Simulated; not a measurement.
# Zr4Pd12, r2SCAN: a self-consistent calculation at fixed positions

Program: an electronic-structure code (development build), plane waves with its own PAW datasets. The cell is strained, with displaced atoms. It was generated, and needn't be a real material.

## Input

Lengths are in Å, energies in eV and positions fractional. Keys for the starting density, mixing and convergence are left out.

```yaml
crystal:
  lattice:
    - [2.795543, 4.866216, -0.001301]
    - [-2.806854, 4.872747, 0.007527]
    - [-0.014527, 0.005915, 9.182025]
  atoms:
    - { symbol: Zr, position: [0.008464, 0.997139, 0.991016] }
    - { symbol: Zr, position: [0.981835, 0.014548, 0.49517] }
    - { symbol: Zr, position: [0.353091, 0.345128, 0.253743] }
    - { symbol: Zr, position: [0.663384, 0.657305, 0.756435] }
    - { symbol: Pd, position: [0.855499, 0.812863, 0.248882] }
    - { symbol: Pd, position: [0.143971, 0.668438, 0.752316] }
    - { symbol: Pd, position: [0.337105, 0.813058, 0.237793] }
    - { symbol: Pd, position: [0.178565, 0.185173, 0.742321] }
    - { symbol: Pd, position: [0.78059, 0.373374, 0.263873] }
    - { symbol: Pd, position: [0.695797, 0.145844, 0.758179] }
    - { symbol: Pd, position: [0.504329, 0.479588, 0.988117] }
    - { symbol: Pd, position: [0.540553, 0.96669, 0.50738] }
    - { symbol: Pd, position: [0.018918, 0.500019, 0.996731] }
    - { symbol: Pd, position: [0.477587, 0.506404, 0.497976] }
    - { symbol: Pd, position: [0.501311, 0.992872, 0.000678] }
    - { symbol: Pd, position: [0.995834, 0.517023, 0.524914] }
kpoints:
  mp_grid: { grid: [4, 4, 2], shift: [0.0, 0.0, 0.5] }
magnetization:
  spin_polarized: false
scf:
  occupations: { method: fermi_dirac }
  lower_state_search: "off"
hamiltonian:
  pseudopotentials: { kind: paw }
  xc: r2scan
basis:
  ecutwfc: 500
```

## Result

- Free energy: -100620.5382 eV per cell, -6288.7836 eV per atom (its zero depends on the PAW datasets)
- Energy extrapolated to zero smearing: -100620.4900 eV per cell
- Valence electrons: 264
- k-points at the start of the run: 16
- Spin: not polarised

Electrons near each atom are the smooth valence density's integral over a sphere (radii in Å: Zr 1.40, Pd 1.40). The spheres may overlap, only waves up to 11 Å⁻¹ are summed, and the values aren't ionic charges.

| Atom | Electrons |
|---|---|
| Zr 1 | 10.09 |
| Zr 2 | 10.06 |
| Zr 3 | 10.14 |
| Zr 4 | 10.13 |
| Pd 5 | 17.51 |
| Pd 6 | 17.65 |
| Pd 7 | 17.57 |
| Pd 8 | 17.55 |
| Pd 9 | 17.58 |
| Pd 10 | 17.60 |
| Pd 11 | 17.58 |
| Pd 12 | 17.53 |
| Pd 13 | 17.53 |
| Pd 14 | 17.56 |
| Pd 15 | 17.51 |
| Pd 16 | 17.64 |

Long-wave Fourier components of the smooth valence density, as the integral over the cell of the density times exp(-iG·r), in electrons:

| h k l | d, Å | Re | Im |
|---|---|---|---|
| 0 0 1 | 9.182 | 0.60 | 5.16 |
| 1 1 0 | 4.870 | -4.99 | 10.2 |
| 0 1 0 | 4.861 | -13.7 | 7.97 |
| 1 0 0 | 4.851 | -6.79 | 4.51 |
| 0 0 2 | 4.591 | -0.45 | 0.33 |
| 1 1 1 | 4.304 | -10.1 | -8.64 |
| 0 1 1 | 4.302 | 16.2 | 1.18 |
| 1 1 -1 | 4.300 | 11.2 | 8.58 |
| 1 0 -1 | 4.293 | -12.0 | -13.3 |
| 0 1 -1 | 4.290 | -13.1 | -6.59 |
| 1 0 1 | 4.286 | 8.61 | 3.15 |
| 0 1 2 | 3.343 | -7.88 | -2.57 |
| 1 1 2 | 3.343 | -20.1 | 10.9 |
| 1 1 -2 | 3.338 | -16.7 | -8.18 |

This state isn't known to be the ground state.
